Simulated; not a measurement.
# Fe4As4S4, r2SCAN: a self-consistent calculation at fixed positions

Program: an electronic-structure code (development build), plane waves with its own PAW datasets. The cell matches entry 2104752 of the Crystallography Open Database, at 0.975 times its volume per atom.

## Input

Lengths are in Å, energies in eV and positions fractional. Keys for the starting density, mixing and convergence are left out.

```yaml
crystal:
  lattice:
    - [5.695369, 0.0, 0.0]
    - [0.0, 5.622434, 0.0]
    - [-2.167407, 0.0, 5.313725]
  atoms:
    - { symbol: Fe, position: [0.272, 0.0, 0.289] }
    - { symbol: Fe, position: [0.728, 0.0, 0.711] }
    - { symbol: Fe, position: [0.275, 0.502, 0.787] }
    - { symbol: Fe, position: [0.725, 0.498, 0.213] }
    - { symbol: As, position: [0.154, 0.371, 0.363] }
    - { symbol: As, position: [0.846, 0.629, 0.637] }
    - { symbol: As, position: [0.155, 0.129, 0.863] }
    - { symbol: As, position: [0.845, 0.871, 0.137] }
    - { symbol: S, position: [0.346, 0.63, 0.175] }
    - { symbol: S, position: [0.654, 0.37, 0.825] }
    - { symbol: S, position: [0.343, 0.869, 0.675] }
    - { symbol: S, position: [0.657, 0.131, 0.325] }
kpoints:
  mp_grid: { grid: [4, 3, 4], shift: [0.0, 0.5, 0.0] }
magnetization:
  spin_polarized: false
scf:
  occupations: { method: fermi_dirac, width: 0.0131 }
  lower_state_search: "off"
hamiltonian:
  pseudopotentials: { kind: paw }
  xc: r2scan
basis:
  ecutwfc: 500
```

## Result

- Free energy: -41029.0893 eV per cell, -3419.0908 eV per atom (its zero depends on the PAW datasets)
- Energy extrapolated to zero smearing: -41029.0893 eV per cell
- Valence electrons: 148
- k-points at the start of the run: 26
- Spin: not polarised

Electrons near each atom are the smooth valence density's integral over a sphere (radii in Å: Fe 1.40, As 1.40, S 1.32). The spheres may overlap, only waves up to 11 Å⁻¹ are summed, and the values aren't ionic charges.

| Atom | Electrons |
|---|---|
| Fe 1 | 16.50 |
| Fe 2 | 16.50 |
| Fe 3 | 16.54 |
| Fe 4 | 16.54 |
| As 5 | 14.37 |
| As 6 | 14.37 |
| As 7 | 14.37 |
| As 8 | 14.37 |
| S 9 | 5.63 |
| S 10 | 5.63 |
| S 11 | 5.64 |
| S 12 | 5.64 |

Long-wave Fourier components of the smooth valence density, as its integral over the cell times exp(-iG·r), in electrons:

| h k l | d, Å | Re | Im |
|---|---|---|---|
| 0 1 0 | 5.622 | -0.04 | 0.00 |
| 0 0 1 | 5.314 | -0.35 | 0.00 |
| 1 0 0 | 5.274 | 10.7 | 0.00 |
| 1 0 -1 | 4.745 | -0.37 | 0.00 |
| 0 1 1 | 3.862 | 3.73 | 0.00 |
| 0 1 -1 | 3.862 | 4.43 | 0.00 |
| 1 1 0 | 3.846 | -18.1 | 0.00 |
| 1 -1 0 | 3.846 | 19.2 | 0.00 |
| 1 1 -1 | 3.626 | 38.1 | 0.00 |
| 1 -1 -1 | 3.626 | 38.0 | 0.00 |
| 1 0 1 | 3.189 | -0.06 | 0.00 |
| 1 0 -2 | 2.843 | -39.9 | 0.00 |
| 2 0 -1 | 2.825 | 1.06 | 0.00 |
| 0 2 0 | 2.811 | 41.6 | 0.00 |

This state isn't known to be the ground state.
